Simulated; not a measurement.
# Cl2GaLi, r2SCAN: a self-consistent calculation at fixed positions

Program: an electronic-structure code (development build), plane waves with its own PAW datasets. The cell is a known structure type with other elements put in, at an estimated volume. It was generated, and needn't be a real material.

## Input

Lengths are in Å, energies in eV and positions fractional. Keys for the starting density, mixing and convergence are left out.

```yaml
crystal:
  lattice:
    - [3.562969, 0.0, 0.0]
    - [-1.781485, 3.085622, 0.0]
    - [-1.781485, 1.028541, 5.901362]
  atoms:
    - { symbol: Cl, position: [0.2417, 0.7583, 0.7251] }
    - { symbol: Cl, position: [0.7583, 0.2417, 0.2749] }
    - { symbol: Ga, position: [0.5, 0.5, 0.5] }
    - { symbol: Li, position: [0.0, 0.0, 0.0] }
kpoints:
  mp_grid: { grid: [6, 6, 3], shift: [0.5, 0.5, 0.5] }
magnetization:
  spin_polarized: false
scf:
  occupations: { method: fermi_dirac }
  lower_state_search: "off"
hamiltonian:
  pseudopotentials: { kind: paw }
  xc: r2scan
basis:
  ecutwfc: 500
```

## Result

- Free energy: -6165.1505 eV per cell, -1541.2876 eV per atom (its zero depends on the PAW datasets)
- Energy extrapolated to zero smearing: -6165.1505 eV per cell
- Valence electrons: 30
- k-points at the start of the run: 33
- Spin: not polarised

Electrons near each atom are the smooth valence density's integral over a sphere (radii in Å: Cl 1.28, Ga 1.40, Li 1.40). The spheres may overlap, only waves up to 11 Å⁻¹ are summed, and the values aren't ionic charges.

| Atom | Electrons |
|---|---|
| Cl 1 | 6.41 |
| Cl 2 | 6.41 |
| Ga 3 | 12.28 |
| Li 4 | 2.60 |

Long-wave Fourier components of the smooth valence density, as its integral over the cell times exp(-iG·r), in electrons:

| h k l | d, Å | Re | Im |
|---|---|---|---|
| 0 0 1 | 5.901 | -11.0 | 0.00 |
| 1 -1 -1 | 3.040 | -7.00 | 0.00 |
| 1 0 0 | 3.040 | -7.00 | 0.00 |
| 0 1 0 | 3.040 | -7.00 | 0.00 |
| 0 0 2 | 2.951 | 4.25 | 0.00 |
| 1 0 -1 | 2.914 | 4.07 | 0.00 |
| 1 -1 0 | 2.914 | 4.07 | 0.00 |
| 0 1 1 | 2.914 | 4.07 | 0.00 |
| 1 -1 -2 | 2.531 | 15.2 | 0.00 |
| 1 0 1 | 2.531 | 15.2 | 0.00 |
| 0 1 -1 | 2.531 | 15.2 | 0.00 |
| 0 1 2 | 2.326 | -5.13 | 0.00 |
| 1 0 -2 | 2.326 | -5.13 | 0.00 |
| 1 -1 1 | 2.326 | -5.13 | 0.00 |

This state isn't known to be the ground state.
